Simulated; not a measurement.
# ErO4Bi2Br, PBE: a self-consistent calculation at fixed positions

Program: an electronic-structure code (development build), plane waves with its own PAW datasets. The cell is a known structure type with other elements put in, at an estimated volume. It was generated, and needn't be a real material.

## Input

Lengths are in Å, energies in eV and positions fractional. Keys for the starting density, mixing and convergence are left out.

```yaml
crystal:
  lattice:
    - [3.89799221, 0.0, 0.0]
    - [0.0, 3.89799221, 0.0]
    - [0.0, 0.0, 9.0080124]
  atoms:
    - { symbol: Er, position: [0.0, 0.0, 0.0], spin: 3.0 }
    - { symbol: O, position: [0.5, 0.0, 0.848] }
    - { symbol: O, position: [0.0, 0.5, 0.848] }
    - { symbol: O, position: [0.5, 0.0, 0.152] }
    - { symbol: O, position: [0.0, 0.5, 0.152] }
    - { symbol: Bi, position: [0.5, 0.5, 0.7196] }
    - { symbol: Bi, position: [0.5, 0.5, 0.2804] }
    - { symbol: Br, position: [0.0, 0.0, 0.5] }
kpoints:
  mp_grid: { grid: [5, 5, 2], shift: [0.5, 0.5, 0.5] }
magnetization:
  spin_polarized: true
scf:
  occupations: { method: fermi_dirac }
hamiltonian:
  pseudopotentials: { kind: paw }
  xc: pbe
basis:
  ecutwfc: 420
```

## Result

- Free energy: -41938.4227 eV per cell, -5242.3028 eV per atom (its zero depends on the PAW datasets)
- Energy extrapolated to zero smearing: -41938.4184 eV per cell
- Valence electrons: 83
- k-points at the start of the run: 25 (the crystal's symmetry wasn't imposed)
- Spin: collinear
- Total spin moment of the cell: about 3.0 μB

Electrons near each atom are the smooth valence density's integral over a sphere (radii in Å: Er 1.40, O 0.95, Bi 1.40, Br 1.40). The spheres may overlap, only waves up to 11 Å⁻¹ are summed, and the values aren't ionic charges. The spin moments are the program's own, from other spheres that don't overlap.

| Atom | Electrons | Spin moment, μB |
|---|---|---|
| Er 1 | 19.89 | 2.87 |
| O 2 | 5.67 | 0.02 |
| O 3 | 5.67 | 0.03 |
| O 4 | 5.67 | 0.02 |
| O 5 | 5.67 | 0.03 |
| Bi 6 | 12.70 | 0.00 |
| Bi 7 | 12.70 | 0.00 |
| Br 8 | 6.09 | 0.00 |

Long-wave Fourier components of the smooth valence density, as its integral over the cell times exp(-iG·r), in electrons:

| h k l | d, Å | Re | Im |
|---|---|---|---|
| 0 0 1 | 9.008 | 22.6 | 0.00 |
| 0 0 2 | 4.504 | -4.71 | 0.00 |
| 0 1 0 | 3.898 | 1.29 | 0.00 |
| 1 0 0 | 3.898 | 1.28 | 0.00 |
| 0 1 1 | 3.577 | 15.8 | 0.00 |
| 0 1 -1 | 3.577 | 15.8 | 0.00 |
| 1 0 1 | 3.577 | 15.8 | 0.00 |
| 1 0 -1 | 3.577 | 15.8 | 0.00 |
| 0 0 3 | 3.003 | 2.68 | 0.00 |
| 0 1 2 | 2.947 | 31.3 | 0.00 |
| 0 1 -2 | 2.947 | 31.3 | 0.00 |
| 1 0 2 | 2.947 | 31.3 | 0.00 |
| 1 0 -2 | 2.947 | 31.3 | 0.00 |
| 1 1 0 | 2.756 | 13.2 | 0.00 |

This state isn't known to be the ground state. An open f shell has many self-consistent states, and a run often ends in a higher one.
